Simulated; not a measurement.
# Zn5La, PBE: a self-consistent calculation at fixed positions

Program: an electronic-structure code (development build), plane waves with its own PAW datasets. The cell is a known structure type with other elements put in, at an estimated volume. It was generated, and needn't be a real material.

## Input

Lengths are in Å, energies in eV and positions fractional. Keys for the starting density, mixing and convergence are left out.

```yaml
crystal:
  lattice:
    - [2.739727, 4.745346, 0.0]
    - [-2.739727, 4.745346, 0.0]
    - [0.0, 0.0, 4.349701]
  atoms:
    - { symbol: Zn, position: [0.3333, 0.3334, 0.0] }
    - { symbol: Zn, position: [0.6666, 0.6667, 0.0] }
    - { symbol: La, position: [0.0, 0.0, 0.0] }
    - { symbol: Zn, position: [0.5, 0.5, 0.5] }
    - { symbol: Zn, position: [0.5, 0.0, 0.5] }
    - { symbol: Zn, position: [0.0, 0.5, 0.5] }
kpoints:
  mp_grid: { grid: [4, 4, 4], shift: [0.0, 0.0, 0.0] }
magnetization:
  spin_polarized: false
scf:
  occupations: { method: fermi_dirac, width: 0.0463 }
  lower_state_search: "off"
hamiltonian:
  pseudopotentials: { kind: paw }
  xc: pbe
basis:
  ecutwfc: 420
```

## Result

- Free energy: -22847.0609 eV per cell, -3807.8435 eV per atom (its zero depends on the PAW datasets)
- Energy extrapolated to zero smearing: -22847.0482 eV per cell
- Valence electrons: 71
- k-points at the start of the run: 21
- Spin: not polarised

Electrons near each atom are the smooth valence density's integral over a sphere (radii in Å: Zn 1.40, La 1.40). The spheres may overlap, only waves up to 11 Å⁻¹ are summed, and the values aren't ionic charges.

| Atom | Electrons |
|---|---|
| Zn 1 | 11.40 |
| Zn 2 | 11.40 |
| La 3 | 8.21 |
| Zn 4 | 11.32 |
| Zn 5 | 11.32 |
| Zn 6 | 11.32 |

Long-wave Fourier components of the smooth valence density, as its integral over the cell times exp(-iG·r), in electrons:

| h k l | d, Å | Re | Im |
|---|---|---|---|
| 0 1 0 | 4.745 | -13.4 | 0.00 |
| 1 0 0 | 4.745 | -13.4 | 0.00 |
| 1 1 0 | 4.745 | -13.4 | 0.00 |
| 0 0 1 | 4.350 | -3.56 | 0.00 |
| 0 1 1 | 3.207 | 4.38 | 0.00 |
| 0 1 -1 | 3.207 | 4.38 | 0.00 |
| 1 0 1 | 3.207 | 4.38 | 0.00 |
| 1 0 -1 | 3.207 | 4.38 | 0.00 |
| 1 1 1 | 3.207 | 4.38 | 0.00 |
| 1 1 -1 | 3.207 | 4.38 | 0.00 |
| 1 -1 0 | 2.740 | 11.3 | 0.01 |
| 1 2 0 | 2.740 | 11.3 | -0.01 |
| 2 1 0 | 2.740 | 11.3 | 0.01 |
| 0 2 0 | 2.373 | 16.9 | 0.00 |

This state isn't known to be the ground state.
